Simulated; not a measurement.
# SmRu2Si2, PBE: a self-consistent calculation at fixed positions

Program: an electronic-structure code (development build), plane waves with its own PAW datasets. The cell is a known structure type with other elements put in, at an estimated volume. It was generated, and needn't be a real material.

## Input

Lengths are in Å, energies in eV and positions fractional. Keys for the starting density, mixing and convergence are left out.

```yaml
crystal:
  lattice:
    - [0.0, 4.120564, 0.0]
    - [4.120564, 0.0, 0.0]
    - [2.060282, 2.060282, -4.8386]
  atoms:
    - { symbol: Sm, position: [0.0, 0.0, 0.0] }
    - { symbol: Ru, position: [0.75, 0.25, 0.5] }
    - { symbol: Ru, position: [0.25, 0.75, 0.5] }
    - { symbol: Si, position: [0.366, 0.366, 0.268] }
    - { symbol: Si, position: [0.634, 0.634, 0.732] }
kpoints:
  mp_grid: { grid: [5, 5, 4], shift: [0.0, 0.0, 0.0] }
magnetization:
  spin_polarized: false
scf:
  occupations: { method: fermi_dirac, width: 0.0378 }
  lower_state_search: "off"
hamiltonian:
  pseudopotentials: { kind: paw }
  xc: pbe
basis:
  ecutwfc: 420
```

## Result

- Free energy: -21272.9379 eV per cell, -4254.5876 eV per atom (its zero depends on the PAW datasets)
- Energy extrapolated to zero smearing: -21272.8790 eV per cell
- Valence electrons: 56
- k-points at the start of the run: 33
- Spin: not polarised

Electrons near each atom are the smooth valence density's integral over a sphere (radii in Å: Sm 1.40, Ru 1.40, Si 1.40). The spheres may overlap, only waves up to 11 Å⁻¹ are summed, and the values aren't ionic charges.

| Atom | Electrons |
|---|---|
| Sm 1 | 13.71 |
| Ru 2 | 15.56 |
| Ru 3 | 15.56 |
| Si 4 | 4.07 |
| Si 5 | 4.07 |

Long-wave Fourier components of the smooth valence density, as its integral over the cell times exp(-iG·r), in electrons:

| h k l | d, Å | Re | Im |
|---|---|---|---|
| 0 0 1 | 4.839 | -14.5 | 0.00 |
| 0 1 0 | 3.791 | 8.12 | 0.00 |
| 0 1 1 | 3.791 | 8.12 | 0.00 |
| 1 0 0 | 3.791 | 8.12 | 0.00 |
| 1 0 1 | 3.791 | 8.12 | 0.00 |
| 1 1 1 | 2.914 | -8.47 | 0.00 |
| 1 -1 0 | 2.914 | -8.47 | 0.00 |
| 0 1 2 | 2.540 | 8.20 | 0.00 |
| 0 1 -1 | 2.540 | 8.20 | 0.00 |
| 1 0 2 | 2.540 | 8.20 | 0.00 |
| 1 0 -1 | 2.540 | 8.20 | 0.00 |
| 1 1 0 | 2.496 | 22.7 | 0.00 |
| 1 1 2 | 2.496 | 22.7 | 0.00 |
| 1 -1 1 | 2.496 | 22.7 | 0.00 |

This state isn't known to be the ground state.
